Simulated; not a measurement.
# MgBr2O2H4, r2SCAN: a self-consistent calculation at fixed positions

Program: an electronic-structure code (development build), plane waves with its own PAW datasets. The cell is a slab in vacuum. It was generated, and needn't be a real material.

## Input

Lengths are in Å, energies in eV and positions fractional. Keys for the starting density, mixing and convergence are left out.

```yaml
crystal:
  lattice:
    - [5.638461, 0.0, 0.0]
    - [-0.886666, -5.513581, 0.0]
    - [0.0, 0.0, 19.53464283]
  atoms:
    - { symbol: Mg, position: [0.028811, 0.040843, 0.46257603] }
    - { symbol: Br, position: [0.304108, 0.331158, 0.53950403] }
    - { symbol: Br, position: [0.818288, 0.860665, 0.56487559] }
    - { symbol: O, position: [0.784112, 0.274747, 0.45968518] }
    - { symbol: O, position: [0.251952, 0.800945, 0.46008644] }
    - { symbol: H, position: [0.781533, 0.411836, 0.43565921] }
    - { symbol: H, position: [0.637248, 0.282504, 0.48822039] }
    - { symbol: H, position: [0.255847, 0.656413, 0.48745667] }
    - { symbol: H, position: [0.404687, 0.791102, 0.43512441] }
kpoints:
  mp_grid: { grid: [3, 3, 1], shift: [0.0, 0.0, 0.0] }
magnetization:
  spin_polarized: false
scf:
  occupations: { method: fermi_dirac, width: 0.1162 }
  lower_state_search: "off"
hamiltonian:
  pseudopotentials: { kind: paw }
  xc: r2scan
efield:
  axis: 3
  dipole_correction: true
basis:
  ecutwfc: 500
```

## Result

- Free energy: -8716.5012 eV per cell, -968.5001 eV per atom (its zero depends on the PAW datasets)
- Energy extrapolated to zero smearing: -8716.4960 eV per cell
- Valence electrons: 40
- k-points at the start of the run: 5
- Spin: not polarised

Electrons near each atom are the smooth valence density's integral over a sphere (radii in Å: Mg 1.40, Br 1.40, O 0.95, H 0.66). The spheres may overlap, only waves up to 11 Å⁻¹ are summed, and the values aren't ionic charges.

| Atom | Electrons |
|---|---|
| Mg 1 | 9.23 |
| Br 2 | 6.11 |
| Br 3 | 6.09 |
| O 4 | 6.08 |
| O 5 | 6.02 |
| H 6 | 1.25 |
| H 7 | 0.94 |
| H 8 | 1.03 |
| H 9 | 0.97 |

Long-wave Fourier components of the smooth valence density, as the integral over the cell of the density times exp(-iG·r), in electrons:

| h k l | d, Å | Re | Im |
|---|---|---|---|
| 0 0 1 | 19.535 | -37.9 | -1.51 |
| 0 0 2 | 9.767 | 32.1 | 3.40 |
| 0 0 3 | 6.511 | -23.9 | -5.77 |
| 1 0 0 | 5.567 | 9.00 | -1.68 |
| 0 1 0 | 5.514 | 8.98 | -2.74 |
| 1 0 1 | 5.354 | -9.60 | 0.41 |
| 1 0 -1 | 5.354 | -7.59 | 3.37 |
| 0 1 1 | 5.306 | -9.46 | 1.74 |
| 0 1 -1 | 5.306 | -7.53 | 3.98 |
| 0 0 4 | 4.884 | 14.9 | 8.41 |
| 1 0 2 | 4.837 | 9.12 | 0.57 |
| 1 0 -2 | 4.837 | 5.76 | -5.39 |
| 0 1 2 | 4.801 | 8.84 | -0.79 |
| 0 1 -2 | 4.801 | 5.53 | -5.50 |

This state isn't known to be the ground state.
